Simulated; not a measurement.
# TeClPd3Be3, a composed functional: a self-consistent calculation at fixed positions

Program: an electronic-structure code (development build), plane waves with its own PAW datasets. The cell is a known structure type with other elements put in, then strained and with its atoms displaced. It was generated, and needn't be a real material.

## Input

Lengths are in Å, energies in eV and positions fractional. Keys for the starting density, mixing and convergence are left out.

```yaml
crystal:
  lattice:
    - [3.454667, 1.866498, 2.896178]
    - [-3.592607, 1.820792, 3.0706]
    - [-0.108553, -4.080026, 3.224062]
  atoms:
    - { symbol: Te, position: [0.253541, 0.271431, 0.247044] }
    - { symbol: Cl, position: [0.532719, 0.583793, 0.589755] }
    - { symbol: Pd, position: [0.777836, 0.204678, 0.760186], spin: 1.0 }
    - { symbol: Pd, position: [0.771472, 0.762105, 0.214993], spin: 1.0 }
    - { symbol: Pd, position: [0.214393, 0.753636, 0.759923], spin: 1.0 }
    - { symbol: Be, position: [0.978716, 0.460493, 0.954657] }
    - { symbol: Be, position: [0.979299, 0.967813, 0.443669] }
    - { symbol: Be, position: [0.462287, 0.011861, 0.975383] }
kpoints:
  mp_grid: { grid: [4, 4, 4], shift: [0.5, 0.5, 0.5] }
magnetization:
  spin_polarized: true
scf:
  occupations: { method: fermi_dirac }
hamiltonian:
  pseudopotentials: { kind: paw }
  xc:
    exchange: { pbe: { weight: 1.0, kappa: 1.004, mu: 0.1418 } }
    correlation: lda
basis:
  ecutwfc: 420
```

## Result

- Free energy: -29225.7690 eV per cell, -3653.2211 eV per atom (its zero depends on the PAW datasets)
- Energy extrapolated to zero smearing: -29225.7178 eV per cell
- Valence electrons: 83
- k-points at the start of the run: 32
- Spin: collinear, with every site's spin moment under 0.01 μB

Electrons near each atom are the smooth valence density's integral over a sphere (radii in Å: Te 1.40, Cl 1.28, Pd 1.40, Be 1.31). The spheres may overlap, only waves up to 11 Å⁻¹ are summed, and the values aren't ionic charges.

| Atom | Electrons |
|---|---|
| Te 1 | 14.44 |
| Cl 2 | 6.77 |
| Pd 3 | 17.53 |
| Pd 4 | 17.49 |
| Pd 5 | 17.89 |
| Be 6 | 2.85 |
| Be 7 | 2.70 |
| Be 8 | 2.52 |

Long-wave Fourier components of the smooth valence density, as its integral over the cell times exp(-iG·r), in electrons:

| h k l | d, Å | Re | Im |
|---|---|---|---|
| 0 0 1 | 5.163 | 2.31 | 5.67 |
| 0 1 0 | 5.034 | 0.75 | 5.58 |
| 1 0 0 | 4.872 | 3.87 | 3.51 |
| 0 1 1 | 3.818 | 3.43 | 2.46 |
| 1 0 1 | 3.643 | 4.81 | 3.10 |
| 1 -1 0 | 3.520 | 2.61 | 4.17 |
| 1 1 0 | 3.482 | 4.68 | 5.55 |
| 1 0 -1 | 3.452 | 2.09 | 0.47 |
| 0 1 -1 | 3.423 | 2.23 | -1.61 |
| 1 1 1 | 3.053 | -3.45 | 47.3 |
| 1 -1 -1 | 2.960 | -0.56 | 39.8 |
| 1 -1 1 | 2.859 | -5.27 | -40.3 |
| 1 1 -1 | 2.746 | -5.75 | -38.9 |
| 0 0 2 | 2.582 | -35.6 | -3.97 |

This state isn't known to be the ground state.
